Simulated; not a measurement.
# Ru3Al3, r2SCAN: a self-consistent calculation at fixed positions

Program: an electronic-structure code (development build), plane waves with its own PAW datasets. The cell is a slab in vacuum. It was generated, and needn't be a real material.

## Input

Lengths are in Å, energies in eV and positions fractional. Keys for the starting density, mixing and convergence are left out.

```yaml
crystal:
  lattice:
    - [3.067262, 0.0, 0.0]
    - [0.024997, 4.339149, 0.0]
    - [0.0, 0.0, 15.707039]
  atoms:
    - { symbol: Ru, position: [0.466397, 0.218433, 0.051745] }
    - { symbol: Ru, position: [0.542895, 0.735874, 0.213948] }
    - { symbol: Ru, position: [0.502977, 0.233457, 0.338065] }
    - { symbol: Al, position: [0.996953, 0.781865, 0.056381] }
    - { symbol: Al, position: [0.032056, 0.290616, 0.223292] }
    - { symbol: Al, position: [0.054072, 0.798244, 0.346402] }
kpoints:
  mp_grid: { grid: [6, 4, 1], shift: [0.0, 0.5, 0.0] }
magnetization:
  spin_polarized: false
scf:
  occupations: { method: cold, width: 0.24 }
  lower_state_search: "off"
hamiltonian:
  pseudopotentials: { kind: paw }
  xc: r2scan
basis:
  ecutwfc: 500
```

## Result

- Free energy: -19291.3511 eV per cell, -3215.2252 eV per atom (its zero depends on the PAW datasets)
- Energy extrapolated to zero smearing: -19291.3706 eV per cell
- Valence electrons: 57
- k-points at the start of the run: 12
- Spin: not polarised

Electrons near each atom are the smooth valence density's integral over a sphere (radii in Å: Ru 1.40, Al 1.40). The spheres may overlap, only waves up to 11 Å⁻¹ are summed, and the values aren't ionic charges.

| Atom | Electrons |
|---|---|
| Ru 1 | 14.95 |
| Ru 2 | 15.20 |
| Ru 3 | 15.34 |
| Al 4 | 2.15 |
| Al 5 | 2.62 |
| Al 6 | 2.39 |

Long-wave Fourier components of the smooth valence density, as its integral over the cell times exp(-iG·r), in electrons:

| h k l | d, Å | Re | Im |
|---|---|---|---|
| 0 0 1 | 15.707 | 11.7 | -39.7 |
| 0 0 2 | 7.854 | -9.51 | -2.33 |
| 0 0 3 | 5.236 | 14.2 | -2.17 |
| 0 1 0 | 4.339 | 3.09 | -10.9 |
| 0 1 1 | 4.183 | -0.77 | -2.86 |
| 0 1 -1 | 4.183 | 3.50 | -1.03 |
| 0 0 4 | 3.927 | 3.61 | -13.0 |
| 0 1 2 | 3.798 | 10.5 | -12.4 |
| 0 1 -2 | 3.798 | -5.27 | -13.3 |
| 0 1 3 | 3.341 | -13.0 | -24.7 |
| 0 1 -3 | 3.341 | 19.7 | -18.6 |
| 0 0 5 | 3.141 | 4.70 | -5.47 |
| 1 0 0 | 3.067 | -27.3 | 0.42 |
| 1 0 1 | 3.010 | -3.94 | 18.0 |

This state isn't known to be the ground state.
